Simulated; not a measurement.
# B6Ir8Cd2P, PBE: a self-consistent calculation at fixed positions

Program: an electronic-structure code (development build), plane waves with its own PAW datasets. The cell is a crystal's, with a point defect. It was generated, and needn't be a real material.

## Input

Lengths are in Å, energies in eV and positions fractional. Keys for the starting density, mixing and convergence are left out.

```yaml
crystal:
  lattice:
    - [3.009156, 0.021265, -0.023395]
    - [0.176038, 24.870149, -0.055834]
    - [-0.02356, -0.006792, 3.040517]
  atoms:
    - { symbol: B, position: [0.011571, 0.120937, 0.991223] }
    - { symbol: B, position: [0.979535, 0.878752, 0.002596] }
    - { symbol: Ir, position: [0.04768, 0.301795, 0.018301] }
    - { symbol: Ir, position: [0.988146, 0.695474, 0.008909] }
    - { symbol: B, position: [0.005651, 0.235477, 0.517876] }
    - { symbol: B, position: [0.006882, 0.759195, 0.496152] }
    - { symbol: Ir, position: [0.448793, 0.80765, 0.992374] }
    - { symbol: Ir, position: [0.509511, 0.197784, 0.002545] }
    - { symbol: Ir, position: [0.508171, 0.91898, 0.48768] }
    - { symbol: Ir, position: [0.503064, 0.084091, 0.513327] }
    - { symbol: Cd, position: [0.498774, 0.500963, 0.001522] }
    - { symbol: Ir, position: [0.989438, 0.411018, 0.501333] }
    - { symbol: Ir, position: [0.013893, 0.583244, 0.523759] }
    - { symbol: B, position: [0.547074, 0.618827, 0.002931] }
    - { symbol: B, position: [0.503938, 0.380181, 0.98786] }
    - { symbol: Cd, position: [0.000331, 0.000699, 0.008991] }
    - { symbol: P, position: [0.607692, 0.271767, 0.486449] }
kpoints:
  mp_grid: { grid: [6, 1, 6], shift: [0.5, 0.5, 0.5] }
magnetization:
  spin_polarized: false
scf:
  occupations: { method: fermi_dirac }
  lower_state_search: "off"
hamiltonian:
  pseudopotentials: { kind: paw }
  xc: pbe
basis:
  ecutwfc: 420
```

## Result

- Free energy: -113675.3188 eV per cell, -6686.7835 eV per atom (its zero depends on the PAW datasets)
- Energy extrapolated to zero smearing: -113675.2051 eV per cell
- Valence electrons: 199
- k-points at the start of the run: 18
- Spin: not polarised

Electrons near each atom are the smooth valence density's integral over a sphere (radii in Å: B 1.15, Ir 1.40, Cd 1.40, P 1.39). The spheres may overlap, only waves up to 11 Å⁻¹ are summed, and the values aren't ionic charges.

| Atom | Electrons |
|---|---|
| B 1 | 2.68 |
| B 2 | 2.71 |
| Ir 3 | 16.83 |
| Ir 4 | 15.82 |
| B 5 | 3.99 |
| B 6 | 2.71 |
| Ir 7 | 15.83 |
| Ir 8 | 16.23 |
| Ir 9 | 15.89 |
| Ir 10 | 15.92 |
| Cd 11 | 18.76 |
| Ir 12 | 15.97 |
| Ir 13 | 15.95 |
| B 14 | 2.72 |
| B 15 | 2.79 |
| Cd 16 | 18.81 |
| P 17 | 7.20 |

Long-wave Fourier components of the smooth valence density, as its integral over the cell times exp(-iG·r), in electrons:

| h k l | d, Å | Re | Im |
|---|---|---|---|
| 0 1 0 | 24.868 | 0.47 | -5.92 |
| 0 2 0 | 12.434 | 10.4 | 1.32 |
| 0 3 0 | 8.289 | 2.01 | 6.17 |
| 0 4 0 | 6.217 | 15.8 | -3.27 |
| 0 5 0 | 4.974 | 0.67 | -2.48 |
| 0 6 0 | 4.145 | -2.56 | -1.29 |
| 0 7 0 | 3.553 | -0.04 | 7.96 |
| 0 8 0 | 3.108 | -19.4 | -1.29 |
| 0 0 1 | 3.040 | 27.6 | -0.53 |
| 0 1 -1 | 3.019 | 0.85 | 3.48 |
| 0 1 1 | 3.016 | -0.91 | 0.93 |
| 1 0 0 | 3.009 | 1.40 | -2.73 |
| 1 1 0 | 2.992 | -14.6 | 2.01 |
| 1 -1 0 | 2.982 | -17.4 | -1.63 |

This state isn't known to be the ground state.
